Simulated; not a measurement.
# O4Au2Rb2Na3, r2SCAN: a self-consistent calculation at fixed positions

Program: an electronic-structure code (development build), plane waves with its own PAW datasets. The cell is a crystal's, with a point defect. It was generated, and needn't be a real material.

## Input

Lengths are in Å, energies in eV and positions fractional. Keys for the starting density, mixing and convergence are left out.

```yaml
crystal:
  lattice:
    - [9.723669, 0.129298, 0.178333]
    - [0.072808, 5.451667, 0.121072]
    - [0.073405, 0.088501, 4.058188]
  atoms:
    - { symbol: O, position: [0.654038, 0.26914, 0.496441] }
    - { symbol: O, position: [0.347533, 0.723826, 0.485679] }
    - { symbol: O, position: [0.158493, 0.222119, 0.000414] }
    - { symbol: O, position: [0.839562, 0.778737, 0.992899] }
    - { symbol: Au, position: [0.497504, 0.503872, 0.521321] }
    - { symbol: Au, position: [0.005109, 0.006952, 0.993526] }
    - { symbol: Rb, position: [0.502644, 0.001582, 0.00138] }
    - { symbol: Rb, position: [0.999571, 0.496904, 0.501677] }
    - { symbol: Na, position: [0.733108, 0.423164, 0.996205] }
    - { symbol: Na, position: [0.272603, 0.579469, 0.004782] }
    - { symbol: Na, position: [0.772984, 0.923098, 0.497409] }
kpoints:
  mp_grid: { grid: [2, 4, 5], shift: [0.0, 0.0, 0.5] }
magnetization:
  spin_polarized: false
scf:
  occupations: { method: fermi_dirac }
  lower_state_search: "off"
hamiltonian:
  pseudopotentials: { kind: paw }
  xc: r2scan
basis:
  ecutwfc: 500
```

## Result

- Free energy: -39623.7078 eV per cell, -3602.1553 eV per atom (its zero depends on the PAW datasets)
- Energy extrapolated to zero smearing: -39623.5700 eV per cell
- Valence electrons: 107
- k-points at the start of the run: 22
- Spin: not polarised

Electrons near each atom are the smooth valence density's integral over a sphere (radii in Å: O 0.95, Au 1.40, Rb 1.40, Na 1.40). The spheres may overlap, only waves up to 11 Å⁻¹ are summed, and the values aren't ionic charges.

| Atom | Electrons |
|---|---|
| O 1 | 5.67 |
| O 2 | 5.66 |
| O 3 | 5.58 |
| O 4 | 5.63 |
| Au 5 | 18.29 |
| Au 6 | 18.06 |
| Rb 7 | 7.50 |
| Rb 8 | 7.50 |
| Na 9 | 8.44 |
| Na 10 | 8.41 |
| Na 11 | 8.51 |

Long-wave Fourier components of the smooth valence density, as its integral over the cell times exp(-iG·r), in electrons:

| h k l | d, Å | Re | Im |
|---|---|---|---|
| 1 0 0 | 9.716 | -1.28 | 7.87 |
| 0 1 0 | 5.446 | -6.46 | 3.22 |
| 2 0 0 | 4.858 | 12.8 | 2.07 |
| 1 1 0 | 4.803 | 26.3 | 5.89 |
| 1 -1 0 | 4.700 | 19.4 | 7.45 |
| 0 0 1 | 4.053 | 7.45 | 2.00 |
| 1 0 1 | 3.789 | 24.6 | -7.97 |
| 1 0 -1 | 3.695 | 25.7 | -6.39 |
| 2 1 0 | 3.672 | -15.4 | -3.90 |
| 2 -1 0 | 3.580 | 26.8 | 3.34 |
| 0 1 1 | 3.321 | 19.5 | -5.02 |
| 3 0 0 | 3.239 | 1.90 | -8.19 |
| 1 1 1 | 3.187 | -4.98 | -5.84 |
| 0 1 -1 | 3.186 | 17.8 | -2.53 |

This state isn't known to be the ground state.
